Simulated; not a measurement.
# P2Ni2Ca, LDA: a self-consistent calculation at fixed positions

Program: an electronic-structure code (development build), plane waves with its own PAW datasets. The cell is a known structure type with other elements put in, then strained and with its atoms displaced. It was generated, and needn't be a real material.

## Input

Lengths are in Å, energies in eV and positions fractional. Keys for the starting density, mixing and convergence are left out.

```yaml
crystal:
  lattice:
    - [-0.048465, 3.782198, -0.124587]
    - [3.866158, -0.048465, 0.023056]
    - [1.878988, 2.028215, -4.902112]
  atoms:
    - { symbol: P, position: [0.388293, 0.34453, 0.279542] }
    - { symbol: P, position: [0.639643, 0.64337, 0.737791] }
    - { symbol: Ni, position: [0.743081, 0.253996, 0.497674] }
    - { symbol: Ni, position: [0.232565, 0.752325, 0.498877] }
    - { symbol: Ca, position: [0.977125, 0.009235, 0.00394] }
kpoints:
  mp_grid: { grid: [5, 5, 4], shift: [0.0, 0.0, 0.0] }
magnetization:
  spin_polarized: false
scf:
  occupations: { method: cold, width: 0.0149 }
  lower_state_search: "off"
hamiltonian:
  pseudopotentials: { kind: paw }
  xc: lda
basis:
  ecutwfc: 420
```

## Result

- Free energy: -14775.7634 eV per cell, -2955.1527 eV per atom (its zero depends on the PAW datasets)
- Energy extrapolated to zero smearing: -14775.7634 eV per cell
- Valence electrons: 56
- k-points at the start of the run: 51
- Spin: not polarised

Electrons near each atom are the smooth valence density's integral over a sphere (radii in Å: P 1.39, Ni 1.38, Ca 1.40). The spheres may overlap, only waves up to 11 Å⁻¹ are summed, and the values aren't ionic charges.

| Atom | Electrons |
|---|---|
| P 1 | 5.17 |
| P 2 | 5.03 |
| Ni 3 | 18.35 |
| Ni 4 | 18.39 |
| Ca 5 | 8.66 |

Long-wave Fourier components of the smooth valence density, as its integral over the cell times exp(-iG·r), in electrons:

| h k l | d, Å | Re | Im |
|---|---|---|---|
| 0 0 1 | 4.843 | -25.2 | -0.49 |
| 0 1 0 | 3.603 | 3.44 | -0.49 |
| 1 0 1 | 3.599 | 2.62 | 1.14 |
| 0 1 1 | 3.576 | 2.96 | -0.48 |
| 1 0 0 | 3.442 | 3.97 | 1.27 |
| 1 -1 0 | 2.735 | -18.1 | -1.87 |
| 1 1 1 | 2.668 | -18.0 | -1.73 |
| 1 0 2 | 2.538 | 7.36 | 0.11 |
| 0 1 -1 | 2.491 | 6.81 | 0.01 |
| 0 1 2 | 2.465 | 6.29 | -0.61 |
| 1 -1 1 | 2.440 | 28.1 | 3.55 |
| 0 0 2 | 2.422 | 26.7 | 0.52 |
| 1 0 -1 | 2.378 | 4.90 | 0.62 |
| 1 1 2 | 2.376 | 28.0 | 2.08 |

This state isn't known to be the ground state.
